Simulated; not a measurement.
# Zn2W2O8, r2SCAN: a self-consistent calculation at fixed positions

Program: an electronic-structure code (development build), plane waves with its own PAW datasets. The cell is strained, with displaced atoms. It was generated, and needn't be a real material.

## Input

Lengths are in Å, energies in eV and positions fractional. Keys for the starting density, mixing and convergence are left out.

```yaml
crystal:
  lattice:
    - [4.84137923, -0.02845487, 0.0086544]
    - [-0.03468348, 5.8429192, -0.01608213]
    - [-0.04702327, -0.01352112, 5.05616125]
  atoms:
    - { symbol: Zn, position: [0.48784007, 0.68427033, 0.27133604] }
    - { symbol: Zn, position: [0.48521096, 0.32323172, 0.75894902] }
    - { symbol: W, position: [0.99874106, 0.18742662, 0.25446967] }
    - { symbol: W, position: [0.99467612, 0.81551363, 0.75568455] }
    - { symbol: O, position: [0.24259521, 0.37973898, 0.39044538] }
    - { symbol: O, position: [0.75459512, 0.35475521, 0.11697484] }
    - { symbol: O, position: [0.75120077, 0.64737391, 0.60083793] }
    - { symbol: O, position: [0.23088106, 0.64357089, 0.87801113] }
    - { symbol: O, position: [0.20739163, 0.90006275, 0.47164932] }
    - { symbol: O, position: [0.80191928, 0.88635821, 0.01048573] }
    - { symbol: O, position: [0.81681144, 0.10178477, 0.52127646] }
    - { symbol: O, position: [0.19752204, 0.09628708, 0.9656315] }
kpoints:
  mp_grid: { grid: [4, 3, 4], shift: [0.0, 0.0, 0.5] }
magnetization:
  spin_polarized: false
scf:
  occupations: { method: fermi_dirac, width: 0.0118 }
  lower_state_search: "off"
hamiltonian:
  pseudopotentials: { kind: paw }
  xc: r2scan
basis:
  ecutwfc: 500
```

## Result

- Free energy: -31995.2126 eV per cell, -2666.2677 eV per atom (its zero depends on the PAW datasets)
- Energy extrapolated to zero smearing: -31995.2126 eV per cell
- Valence electrons: 100
- k-points at the start of the run: 24
- Spin: not polarised

Electrons near each atom are the smooth valence density's integral over a sphere (radii in Å: Zn 1.40, W 1.40, O 0.95). The spheres may overlap, only waves up to 11 Å⁻¹ are summed, and the values aren't ionic charges.

| Atom | Electrons |
|---|---|
| Zn 1 | 10.94 |
| Zn 2 | 10.80 |
| W 3 | 14.64 |
| W 4 | 15.20 |
| O 5 | 5.84 |
| O 6 | 5.89 |
| O 7 | 5.90 |
| O 8 | 5.95 |
| O 9 | 5.85 |
| O 10 | 6.02 |
| O 11 | 5.97 |
| O 12 | 5.86 |

Long-wave Fourier components of the smooth valence density, as its integral over the cell times exp(-iG·r), in electrons:

| h k l | d, Å | Re | Im |
|---|---|---|---|
| 0 1 0 | 5.843 | 3.48 | 1.22 |
| 0 0 1 | 5.056 | -1.41 | 0.54 |
| 1 0 0 | 4.841 | 8.85 | -1.59 |
| 0 1 -1 | 3.834 | 8.83 | -1.90 |
| 0 1 1 | 3.813 | -7.02 | -0.64 |
| 1 -1 0 | 3.750 | 19.3 | 1.19 |
| 1 1 0 | 3.706 | 18.9 | 0.51 |
| 1 0 -1 | 3.510 | 0.51 | -0.09 |
| 1 0 1 | 3.484 | 1.39 | 0.77 |
| 1 -1 -1 | 3.015 | -28.5 | -5.92 |
| 1 -1 1 | 3.008 | 27.0 | -0.34 |
| 1 1 -1 | 3.002 | 28.0 | 3.88 |
| 1 1 1 | 2.976 | -28.6 | 0.76 |
| 0 2 0 | 2.921 | -18.6 | 1.04 |

This state isn't known to be the ground state.
